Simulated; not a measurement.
# P4Zn2, r2SCAN: a self-consistent calculation at fixed positions

Program: an electronic-structure code (development build), plane waves with its own PAW datasets. The cell is a known structure type with other elements put in, at an estimated volume. It was generated, and needn't be a real material.

## Input

Lengths are in Å, energies in eV and positions fractional. Keys for the starting density, mixing and convergence are left out.

```yaml
crystal:
  lattice:
    - [3.549952, 0.0, 0.0]
    - [0.0, 3.549952, 0.0]
    - [0.0, 0.0, 7.253308]
  atoms:
    - { symbol: P, position: [0.0, 0.0, 0.0] }
    - { symbol: P, position: [0.5, 0.5, 0.0] }
    - { symbol: P, position: [0.5, 0.0, 0.63] }
    - { symbol: P, position: [0.0, 0.5, 0.37] }
    - { symbol: Zn, position: [0.5, 0.0, 0.27] }
    - { symbol: Zn, position: [0.0, 0.5, 0.73] }
kpoints:
  mp_grid: { grid: [5, 5, 3], shift: [0.0, 0.0, 0.0] }
magnetization:
  spin_polarized: false
scf:
  occupations: { method: fermi_dirac }
  lower_state_search: "off"
hamiltonian:
  pseudopotentials: { kind: paw }
  xc: r2scan
basis:
  ecutwfc: 500
```

## Result

- Free energy: -9684.7067 eV per cell, -1614.1178 eV per atom (its zero depends on the PAW datasets)
- Energy extrapolated to zero smearing: -9684.6782 eV per cell
- Valence electrons: 44
- k-points at the start of the run: 12
- Spin: not polarised

Electrons near each atom are the smooth valence density's integral over a sphere (radii in Å: P 1.39, Zn 1.40). The spheres may overlap, only waves up to 11 Å⁻¹ are summed, and the values aren't ionic charges.

| Atom | Electrons |
|---|---|
| P 1 | 4.60 |
| P 2 | 4.60 |
| P 3 | 4.27 |
| P 4 | 4.27 |
| Zn 5 | 11.38 |
| Zn 6 | 11.38 |

Long-wave Fourier components of the smooth valence density, as its integral over the cell times exp(-iG·r), in electrons:

| h k l | d, Å | Re | Im |
|---|---|---|---|
| 0 0 1 | 7.253 | -0.20 | 0.00 |
| 0 0 2 | 3.627 | -13.3 | 0.00 |
| 0 1 1 | 3.188 | 0.00 | -14.4 |
| 0 1 -1 | 3.188 | 0.00 | 14.4 |
| 1 0 1 | 3.188 | 0.00 | 14.4 |
| 1 0 -1 | 3.188 | 0.00 | -14.4 |
| 0 1 2 | 2.537 | 0.00 | 1.63 |
| 0 1 -2 | 2.537 | 0.00 | -1.63 |
| 1 0 2 | 2.537 | 0.00 | -1.63 |
| 1 0 -2 | 2.537 | 0.00 | 1.63 |
| 1 1 0 | 2.510 | -15.0 | 0.00 |
| 1 -1 0 | 2.510 | -15.0 | 0.00 |
| 0 0 3 | 2.418 | 8.71 | 0.00 |
| 1 1 1 | 2.372 | 4.63 | 0.00 |

This state isn't known to be the ground state.
